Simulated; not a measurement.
# Br4Rb2I2Pd, PBE0: a self-consistent calculation at fixed positions

Program: an electronic-structure code (development build), plane waves with its own PAW datasets. The cell is strained, with displaced atoms. It was generated, and needn't be a real material.

## Input

Lengths are in Å, energies in eV and positions fractional. Keys for the starting density, mixing and convergence are left out.

```yaml
crystal:
  lattice:
    - [-4.416528, 4.393444, 4.685047]
    - [4.379873, -4.233887, 4.502164]
    - [4.488478, 4.305837, -4.53633]
  atoms:
    - { symbol: Br, position: [0.217243, 0.19588, 0.395097] }
    - { symbol: Br, position: [0.197706, 0.788295, 0.974938] }
    - { symbol: Br, position: [0.802366, 0.818663, 0.606917] }
    - { symbol: Br, position: [0.794441, 0.209054, 0.991369] }
    - { symbol: Rb, position: [0.224637, 0.760577, 0.481951] }
    - { symbol: Rb, position: [0.766606, 0.24901, 0.528183] }
    - { symbol: I, position: [0.332982, 0.36344, 0.005844] }
    - { symbol: I, position: [0.63084, 0.652858, 0.008751] }
    - { symbol: Pd, position: [0.026108, 0.011736, 0.006415] }
kpoints:
  mp_grid: { grid: [2, 2, 2], shift: [0, 0, 0] }
magnetization:
  spin_polarized: false
scf:
  occupations: { method: fermi_dirac }
hamiltonian:
  pseudopotentials: { kind: paw }
  xc: pbe0
basis:
  ecutwfc: 420
```

## Result

The hybrid ran on the mesh above. Its free energy and density were then corrected to a 3×3×3 mesh, by adding the change that a PBE run showed between the two meshes.

- Free energy: -39695.6427 eV per cell, -4410.6270 eV per atom (its zero depends on the PAW datasets)
- Valence electrons: 98
- k-points at the start of the run: 8
- Spin: not polarised

Electrons near each atom are the smooth valence density's integral over a sphere (radii in Å: Br 1.40, Rb 1.40, I 1.40, Pd 1.40). The spheres may overlap, only waves up to 11 Å⁻¹ are summed, and the values aren't ionic charges.

| Atom | Electrons |
|---|---|
| Br 1 | 6.11 |
| Br 2 | 6.09 |
| Br 3 | 6.08 |
| Br 4 | 6.04 |
| Rb 5 | 7.42 |
| Rb 6 | 7.42 |
| I 7 | 15.03 |
| I 8 | 15.04 |
| Pd 9 | 17.22 |

Long-wave Fourier components of the smooth valence density, as its integral over the cell times exp(-iG·r), in electrons:

| h k l | d, Å | Re | Im |
|---|---|---|---|
| 1 0 0 | 6.425 | 6.84 | -4.64 |
| 1 0 -1 | 6.405 | 5.99 | -5.29 |
| 0 1 0 | 6.353 | 5.61 | -0.46 |
| 0 0 1 | 6.260 | 33.9 | -0.26 |
| 0 1 -1 | 6.207 | 1.66 | -0.93 |
| 1 -1 0 | 6.157 | 32.7 | 2.23 |
| 1 1 -1 | 4.591 | 14.5 | -5.72 |
| 1 -1 -1 | 4.434 | 36.6 | 6.60 |
| 1 -1 1 | 4.347 | 35.2 | 0.72 |
| 1 1 0 | 3.736 | 18.6 | -2.66 |
| 2 0 -1 | 3.735 | 17.6 | -5.29 |
| 1 1 -2 | 3.669 | 18.8 | -3.16 |
| 0 1 1 | 3.660 | -5.20 | 0.31 |
| 1 0 1 | 3.649 | -7.18 | -2.81 |

This state isn't known to be the ground state.
